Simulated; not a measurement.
# S4GaInCd, r2SCAN: a self-consistent calculation at fixed positions

Program: an electronic-structure code (development build), plane waves with its own PAW datasets. The cell is a crystal's, with a point defect. It was generated, and needn't be a real material.

## Input

Lengths are in Å, energies in eV and positions fractional. Keys for the starting density, mixing and convergence are left out.

```yaml
crystal:
  lattice:
    - [3.949086, -0.005298, 0.024718]
    - [-1.979131, 3.490371, -0.011879]
    - [0.08034, 0.001802, 13.052573]
  atoms:
    - { symbol: S, position: [0.963884, 0.979126, 0.343913] }
    - { symbol: S, position: [0.350424, 0.682303, 0.116995] }
    - { symbol: Ga, position: [0.333551, 0.657498, 0.282577] }
    - { symbol: In, position: [0.384294, 0.718291, 0.811788] }
    - { symbol: S, position: [0.959187, 0.968325, 0.531037] }
    - { symbol: Cd, position: [0.685965, 0.324075, 0.929347] }
    - { symbol: S, position: [0.341133, 0.667949, 0.608018] }
kpoints:
  mp_grid: { grid: [5, 5, 2], shift: [0.0, 0.5, 0.5] }
magnetization:
  spin_polarized: false
scf:
  occupations: { method: fermi_dirac }
  lower_state_search: "off"
hamiltonian:
  pseudopotentials: { kind: paw }
  xc: r2scan
basis:
  ecutwfc: 500
```

## Result

- Free energy: -21291.5670 eV per cell, -3041.6524 eV per atom (its zero depends on the PAW datasets)
- Energy extrapolated to zero smearing: -21291.5228 eV per cell
- Valence electrons: 70
- k-points at the start of the run: 25
- Spin: not polarised

Electrons near each atom are the smooth valence density's integral over a sphere (radii in Å: S 1.32, Ga 1.40, In 1.40, Cd 1.40). The spheres may overlap, only waves up to 11 Å⁻¹ are summed, and the values aren't ionic charges.

| Atom | Electrons |
|---|---|
| S 1 | 5.33 |
| S 2 | 5.22 |
| Ga 3 | 12.10 |
| In 4 | 11.44 |
| S 5 | 5.08 |
| Cd 6 | 18.67 |
| S 7 | 5.11 |

Long-wave Fourier components of the smooth valence density, as the integral over the cell of the density times exp(-iG·r), in electrons:

| h k l | d, Å | Re | Im |
|---|---|---|---|
| 0 0 1 | 13.052 | 10.8 | 3.62 |
| 0 0 2 | 6.526 | -3.08 | 19.2 |
| 0 0 3 | 4.351 | 0.64 | 22.2 |
| 0 1 0 | 3.488 | -10.2 | 10.0 |
| 1 -1 0 | 3.440 | -14.7 | 10.8 |
| 1 0 0 | 3.433 | -14.2 | -4.15 |
| 0 1 1 | 3.370 | -3.35 | -12.2 |
| 0 1 -1 | 3.369 | -16.1 | -9.67 |
| 1 -1 1 | 3.336 | -6.84 | -14.8 |
| 1 0 1 | 3.329 | -19.3 | 5.21 |
| 1 -1 -1 | 3.318 | -20.4 | -3.80 |
| 1 0 -1 | 3.311 | -2.60 | 15.6 |
| 0 0 4 | 3.263 | -2.36 | -6.96 |
| 0 1 2 | 3.076 | 8.46 | -22.9 |

This state isn't known to be the ground state.
